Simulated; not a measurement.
# RhGd, PBE: a self-consistent calculation at fixed positions

Program: an electronic-structure code (development build), plane waves with its own PAW datasets. The cell is a known structure type with other elements put in, then strained and with its atoms displaced. It was generated, and needn't be a real material.

## Input

Lengths are in Å, energies in eV and positions fractional. Keys for the starting density, mixing and convergence are left out.

```yaml
crystal:
  lattice:
    - [3.46763, -0.013862, -0.004015]
    - [-0.013862, 3.458263, 0.031757]
    - [-0.004501, 0.035604, 3.838194]
  atoms:
    - { symbol: Rh, position: [0.984974, 0.981389, 0.033684] }
    - { symbol: Gd, position: [0.485709, 0.512236, 0.494021] }
kpoints:
  mp_grid: { grid: [5, 5, 5], shift: [0.0, 0.0, 0.5] }
magnetization:
  spin_polarized: false
scf:
  occupations: { method: fermi_dirac }
  lower_state_search: "off"
hamiltonian:
  pseudopotentials: { kind: paw }
  xc: pbe
basis:
  ecutwfc: 420
```

## Result

- Free energy: -15729.2042 eV per cell, -7864.6021 eV per atom (its zero depends on the PAW datasets)
- Energy extrapolated to zero smearing: -15728.7873 eV per cell
- Valence electrons: 35
- k-points at the start of the run: 63
- Spin: not polarised

Electrons near each atom are the smooth valence density's integral over a sphere (radii in Å: Rh 1.40, Gd 1.40). The spheres may overlap, only waves up to 11 Å⁻¹ are summed, and the values aren't ionic charges.

| Atom | Electrons |
|---|---|
| Rh 1 | 16.06 |
| Gd 2 | 15.86 |

Long-wave Fourier components of the smooth valence density, as its integral over the cell times exp(-iG·r), in electrons:

| h k l | d, Å | Re | Im |
|---|---|---|---|
| 0 0 1 | 3.838 | -0.08 | -3.18 |
| 1 0 0 | 3.467 | 0.21 | 0.07 |
| 0 1 0 | 3.458 | 0.17 | 2.31 |
| 0 1 1 | 2.593 | 18.4 | -1.25 |
| 1 0 -1 | 2.576 | 17.9 | 3.27 |
| 1 0 1 | 2.570 | 18.2 | 0.06 |
| 0 1 -1 | 2.546 | 17.5 | 1.94 |
| 1 -1 0 | 2.458 | 17.3 | 1.23 |
| 1 1 0 | 2.439 | 17.1 | 1.95 |
| 1 -1 -1 | 2.084 | -0.07 | 0.41 |
| 1 1 1 | 2.069 | 0.01 | -0.35 |
| 1 -1 1 | 2.056 | -0.05 | -3.00 |
| 1 1 -1 | 2.048 | -0.61 | 2.99 |
| 0 0 2 | 1.919 | 11.8 | -2.10 |

This state isn't known to be the ground state.
